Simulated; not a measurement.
# Sr2Sn2, PBE: a self-consistent calculation at fixed positions

Program: an electronic-structure code (development build), plane waves with its own PAW datasets. The cell is a crystal's, with a point defect. It was generated, and needn't be a real material.

## Input

Lengths are in Å, energies in eV and positions fractional. Keys for the starting density, mixing and convergence are left out.

```yaml
crystal:
  lattice:
    - [4.886278, -0.024066, 0.014856]
    - [2.471828, -5.881805, 0.080541]
    - [-0.013262, 0.054749, -4.677734]
  atoms:
    - { symbol: Sr, position: [0.151717, 0.710817, 0.750406] }
    - { symbol: Sn, position: [0.867812, 0.253224, 0.265045] }
    - { symbol: Sn, position: [0.456988, 0.149465, 0.747113] }
    - { symbol: Sr, position: [0.539999, 0.833622, 0.252648] }
kpoints:
  mp_grid: { grid: [4, 3, 4], shift: [0.5, 0.5, 0.0] }
magnetization:
  spin_polarized: false
scf:
  occupations: { method: fermi_dirac }
  lower_state_search: "off"
hamiltonian:
  pseudopotentials: { kind: paw }
  xc: pbe
basis:
  ecutwfc: 420
```

## Result

- Free energy: -19137.0559 eV per cell, -4784.2640 eV per atom (its zero depends on the PAW datasets)
- Energy extrapolated to zero smearing: -19137.0224 eV per cell
- Valence electrons: 48
- k-points at the start of the run: 24
- Spin: not polarised

Electrons near each atom are the smooth valence density's integral over a sphere (radii in Å: Sr 1.40, Sn 1.40). The spheres may overlap, only waves up to 11 Å⁻¹ are summed, and the values aren't ionic charges.

| Atom | Electrons |
|---|---|
| Sr 1 | 8.06 |
| Sn 2 | 12.11 |
| Sn 3 | 12.29 |
| Sr 4 | 8.20 |

Long-wave Fourier components of the smooth valence density, as the integral over the cell of the density times exp(-iG·r), in electrons:

| h k l | d, Å | Re | Im |
|---|---|---|---|
| 0 1 0 | 5.868 | 8.88 | -7.36 |
| 0 0 1 | 4.677 | -1.33 | 0.03 |
| 1 1 0 | 4.526 | -1.09 | -0.45 |
| 1 0 0 | 4.495 | -5.80 | 1.30 |
| 0 1 -1 | 3.701 | 2.24 | -0.67 |
| 0 1 1 | 3.615 | -2.47 | 2.58 |
| 1 1 -1 | 3.276 | 18.5 | 6.96 |
| 1 0 1 | 3.247 | 13.7 | -7.12 |
| 1 0 -1 | 3.234 | -14.3 | 5.89 |
| 1 1 1 | 3.229 | -19.1 | -5.83 |
| 1 2 0 | 3.068 | -8.47 | -0.06 |
| 1 -1 0 | 3.039 | -14.6 | 0.55 |
| 0 2 0 | 2.934 | -16.2 | -5.19 |
| 1 2 -1 | 2.592 | 17.7 | -0.28 |

This state isn't known to be the ground state.
